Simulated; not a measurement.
# Ca4F4, PBEsol: a self-consistent calculation at fixed positions

Program: an electronic-structure code (development build), plane waves with its own PAW datasets. The cell is a known structure type with other elements put in, at an estimated volume. It was generated, and needn't be a real material.

## Input

Lengths are in Å, energies in eV and positions fractional. Keys for the starting density, mixing and convergence are left out.

```yaml
crystal:
  lattice:
    - [5.858876, 0.0, 0.0]
    - [0.0, 5.447727, 0.0]
    - [0.0, 0.0, 3.466735]
  atoms:
    - { symbol: Ca, position: [0.189, 0.002, 0.25] }
    - { symbol: Ca, position: [0.811, 0.998, 0.75] }
    - { symbol: Ca, position: [0.689, 0.498, 0.75] }
    - { symbol: Ca, position: [0.311, 0.502, 0.25] }
    - { symbol: F, position: [0.572, 0.231, 0.25] }
    - { symbol: F, position: [0.428, 0.769, 0.75] }
    - { symbol: F, position: [0.072, 0.269, 0.75] }
    - { symbol: F, position: [0.928, 0.731, 0.25] }
kpoints:
  mp_grid: { grid: [3, 4, 5], shift: [0.0, 0.5, 0.5] }
magnetization:
  spin_polarized: false
scf:
  occupations: { method: methfessel_paxton, width: 0.0307 }
  lower_state_search: "off"
hamiltonian:
  pseudopotentials: { kind: paw }
  xc: pbesol
basis:
  ecutwfc: 420
```

## Result

- Free energy: -10380.1402 eV per cell, -1297.5175 eV per atom (its zero depends on the PAW datasets)
- Energy extrapolated to zero smearing: -10380.1402 eV per cell
- Valence electrons: 68
- k-points at the start of the run: 12
- Spin: not polarised

Electrons near each atom are the smooth valence density's integral over a sphere (radii in Å: Ca 1.40, F 0.96). The spheres may overlap, only waves up to 11 Å⁻¹ are summed, and the values aren't ionic charges.

| Atom | Electrons |
|---|---|
| Ca 1 | 8.90 |
| Ca 2 | 8.90 |
| Ca 3 | 8.90 |
| Ca 4 | 8.90 |
| F 5 | 6.73 |
| F 6 | 6.73 |
| F 7 | 6.73 |
| F 8 | 6.73 |

Long-wave Fourier components of the smooth valence density, as its integral over the cell times exp(-iG·r), in electrons:

| h k l | d, Å | Re | Im |
|---|---|---|---|
| 1 1 0 | 3.990 | 7.91 | 0.00 |
| 1 -1 0 | 3.990 | 7.91 | 0.00 |
| 1 0 1 | 2.984 | -11.3 | 0.00 |
| 1 0 -1 | 2.984 | 11.3 | 0.00 |
| 2 0 0 | 2.929 | -2.57 | 0.00 |
| 0 2 0 | 2.724 | 0.82 | 0.00 |
| 1 1 1 | 2.617 | 17.7 | 0.00 |
| 1 1 -1 | 2.617 | -17.7 | 0.00 |
| 1 -1 1 | 2.617 | -17.7 | 0.00 |
| 1 -1 -1 | 2.617 | 17.7 | 0.00 |
| 2 1 0 | 2.580 | -15.6 | 0.00 |
| 2 -1 0 | 2.580 | 15.6 | 0.00 |
| 1 2 0 | 2.470 | 1.59 | 0.00 |
| 1 -2 0 | 2.470 | -1.59 | 0.00 |

This state isn't known to be the ground state.
